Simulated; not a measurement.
# B2Os3Lu, HSE06: a self-consistent calculation at fixed positions

Program: an electronic-structure code (development build), plane waves with its own PAW datasets. The cell is strained, with displaced atoms. It was generated, and needn't be a real material.

## Input

Lengths are in Å, energies in eV and positions fractional. Keys for the starting density, mixing and convergence are left out.

```yaml
crystal:
  lattice:
    - [5.49551, 0.01404, -0.022583]
    - [-2.735596, 4.687855, 0.025476]
    - [-0.012685, 0.0092, 3.061722]
  atoms:
    - { symbol: B, position: [0.337356, 0.687588, 0.051303] }
    - { symbol: B, position: [0.669778, 0.321298, 0.042051] }
    - { symbol: Os, position: [0.525677, 0.00284, 0.438314], spin: 2.0 }
    - { symbol: Os, position: [0.530123, 0.500236, 0.498579], spin: 2.0 }
    - { symbol: Os, position: [0.01508, 0.497369, 0.462929], spin: 2.0 }
    - { symbol: Lu, position: [0.996674, 0.976273, 0.966846] }
kpoints:
  mp_grid: { grid: [2, 2, 4], shift: [0, 0, 0] }
magnetization:
  spin_polarized: true
scf:
  occupations: { method: fermi_dirac }
hamiltonian:
  pseudopotentials: { kind: paw }
  xc: hse06
basis:
  ecutwfc: 420
```

## Result

The hybrid ran on the mesh above. Its free energy and density were then corrected to a 4×4×6 mesh, by adding the change that a PBE run showed between the two meshes.

- Free energy: -49202.8384 eV per cell, -8200.4731 eV per atom (its zero depends on the PAW datasets)
- Valence electrons: 79
- k-points at the start of the run: 12
- Spin: collinear, with every site's spin moment under 0.01 μB

Electrons near each atom are the smooth valence density's integral over a sphere (radii in Å: B 1.15, Os 1.40, Lu 1.40). The spheres may overlap, only waves up to 11 Å⁻¹ are summed, and the values aren't ionic charges.

| Atom | Electrons |
|---|---|
| B 1 | 3.53 |
| B 2 | 3.63 |
| Os 3 | 15.55 |
| Os 4 | 15.21 |
| Os 5 | 15.33 |
| Lu 6 | 22.93 |

Long-wave Fourier components of the smooth valence density, as its integral over the cell times exp(-iG·r), in electrons:

| h k l | d, Å | Re | Im |
|---|---|---|---|
| 1 0 0 | 4.753 | 6.53 | 3.73 |
| 1 -1 0 | 4.732 | 5.66 | -1.86 |
| 0 1 0 | 4.695 | 6.37 | 2.76 |
| 0 0 1 | 3.062 | -7.12 | -3.13 |
| 2 -1 0 | 2.748 | 10.5 | 0.59 |
| 1 1 0 | 2.726 | 9.89 | 3.23 |
| 1 -2 0 | 2.714 | 9.60 | -2.78 |
| 1 -1 -1 | 2.583 | 19.7 | -10.6 |
| 1 0 -1 | 2.579 | 21.0 | -6.30 |
| 0 1 1 | 2.572 | 21.6 | 4.88 |
| 1 0 1 | 2.569 | 21.4 | 3.26 |
| 1 -1 1 | 2.559 | 21.7 | 5.81 |
| 0 1 -1 | 2.557 | 22.5 | 0.07 |
| 2 0 0 | 2.377 | 33.1 | -5.31 |

This state isn't known to be the ground state.
